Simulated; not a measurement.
# Si2Se2Hf2, a composed functional: a self-consistent calculation at fixed positions

Program: an electronic-structure code (development build), plane waves with its own PAW datasets. The cell is a known structure type with other elements put in, at an estimated volume. It was generated, and needn't be a real material.

## Input

Lengths are in Å, energies in eV and positions fractional. Keys for the starting density, mixing and convergence are left out.

```yaml
crystal:
  lattice:
    - [3.59571, 0.0, 0.0]
    - [0.0, 3.59571, 0.0]
    - [0.0, 0.0, 8.172067]
  atoms:
    - { symbol: Si, position: [0.0, 0.0, 0.0] }
    - { symbol: Si, position: [0.5, 0.5, 0.0] }
    - { symbol: Se, position: [0.0, 0.5, 0.615] }
    - { symbol: Se, position: [0.5, 0.0, 0.385] }
    - { symbol: Hf, position: [0.0, 0.5, 0.269] }
    - { symbol: Hf, position: [0.5, 0.0, 0.731] }
kpoints:
  mp_grid: { grid: [5, 5, 3], shift: [0.5, 0.5, 0.5] }
magnetization:
  spin_polarized: false
scf:
  occupations: { method: fermi_dirac }
  lower_state_search: "off"
hamiltonian:
  pseudopotentials: { kind: paw }
  xc: { exchange: rpw86, correlation: pbe }
basis:
  ecutwfc: 420
```

## Result

- Free energy: -43890.6889 eV per cell, -7315.1148 eV per atom (its zero depends on the PAW datasets)
- Energy extrapolated to zero smearing: -43890.6612 eV per cell
- Valence electrons: 92
- k-points at the start of the run: 12
- Spin: not polarised

Electrons near each atom are the smooth valence density's integral over a sphere (radii in Å: Si 1.40, Se 1.40, Hf 1.40). The spheres may overlap, only waves up to 11 Å⁻¹ are summed, and the values aren't ionic charges.

| Atom | Electrons |
|---|---|
| Si 1 | 3.56 |
| Si 2 | 3.56 |
| Se 3 | 15.35 |
| Se 4 | 15.35 |
| Hf 5 | 24.05 |
| Hf 6 | 24.05 |

Long-wave Fourier components of the smooth valence density, as its integral over the cell times exp(-iG·r), in electrons:

| h k l | d, Å | Re | Im |
|---|---|---|---|
| 0 0 1 | 8.172 | -21.5 | 0.00 |
| 0 0 2 | 4.086 | -32.5 | 0.00 |
| 0 1 1 | 3.291 | 0.00 | 21.3 |
| 0 1 -1 | 3.291 | 0.00 | -21.3 |
| 1 0 1 | 3.291 | 0.00 | -21.3 |
| 1 0 -1 | 3.291 | 0.00 | 21.3 |
| 0 0 3 | 2.724 | 24.3 | 0.00 |
| 0 1 2 | 2.699 | 0.00 | 12.6 |
| 0 1 -2 | 2.699 | 0.00 | -12.6 |
| 1 0 2 | 2.699 | 0.00 | -12.6 |
| 1 0 -2 | 2.699 | 0.00 | 12.6 |
| 1 1 0 | 2.543 | -48.9 | 0.00 |
| 1 -1 0 | 2.543 | -48.9 | 0.00 |
| 1 1 1 | 2.428 | 18.5 | 0.00 |

This state isn't known to be the ground state.
